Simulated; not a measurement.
# SrP2Cd2, r2SCAN: a self-consistent calculation at fixed positions

Program: an electronic-structure code (development build), plane waves with its own PAW datasets. The cell is a known structure type with other elements put in, at an estimated volume, with no exact symmetry. It was generated, and needn't be a real material.

## Input

Lengths are in Å, energies in eV and positions fractional. Keys for the starting density, mixing and convergence are left out.

```yaml
crystal:
  lattice:
    - [0.00077743, 4.60492846, -0.00372215]
    - [4.59724222, 0.00077743, 0.00289714]
    - [2.29531551, 2.30759952, -5.8612073]
  atoms:
    - { symbol: Sr, position: [0.966965, 0.018681, 0.036542] }
    - { symbol: P, position: [0.376501, 0.373461, 0.257032] }
    - { symbol: P, position: [0.614407, 0.623046, 0.810352] }
    - { symbol: Cd, position: [0.745991, 0.167708, 0.50372] }
    - { symbol: Cd, position: [0.231836, 0.723837, 0.471786] }
kpoints:
  mp_grid: { grid: [4, 4, 3], shift: [0.5, 0.5, 0.5] }
magnetization:
  spin_polarized: false
scf:
  occupations: { method: gaussian, width: 0.2639 }
  lower_state_search: "off"
hamiltonian:
  pseudopotentials: { kind: paw }
  xc: r2scan
basis:
  ecutwfc: 500
```

## Result

- Free energy: -21611.3038 eV per cell, -4322.2608 eV per atom (its zero depends on the PAW datasets)
- Energy extrapolated to zero smearing: -21611.2819 eV per cell
- Valence electrons: 60
- k-points at the start of the run: 24
- Spin: not polarised

Electrons near each atom are the smooth valence density's integral over a sphere (radii in Å: Sr 1.40, P 1.39, Cd 1.40). The spheres may overlap, only waves up to 11 Å⁻¹ are summed, and the values aren't ionic charges.

| Atom | Electrons |
|---|---|
| Sr 1 | 7.96 |
| P 2 | 4.47 |
| P 3 | 4.31 |
| Cd 4 | 18.77 |
| Cd 5 | 18.77 |

Long-wave Fourier components of the smooth valence density, as the integral over the cell of the density times exp(-iG·r), in electrons:

| h k l | d, Å | Re | Im |
|---|---|---|---|
| 0 0 1 | 5.861 | -26.5 | -4.68 |
| 1 0 1 | 4.288 | -3.11 | 0.06 |
| 1 0 0 | 4.284 | 3.11 | 1.34 |
| 0 1 0 | 4.282 | 7.27 | 1.14 |
| 0 1 1 | 4.278 | -1.25 | -2.21 |
| 1 1 1 | 3.254 | -16.0 | -14.7 |
| 1 -1 0 | 3.253 | -17.7 | 9.10 |
| 1 0 2 | 2.982 | 12.3 | -0.31 |
| 0 1 -1 | 2.979 | -0.54 | -0.92 |
| 1 0 -1 | 2.977 | 7.51 | 2.38 |
| 0 1 2 | 2.975 | 4.65 | -3.39 |
| 0 0 2 | 2.930 | 26.7 | 3.46 |
| 1 -1 1 | 2.847 | 28.8 | -4.45 |
| 1 1 2 | 2.845 | 26.6 | 11.9 |

This state isn't known to be the ground state.
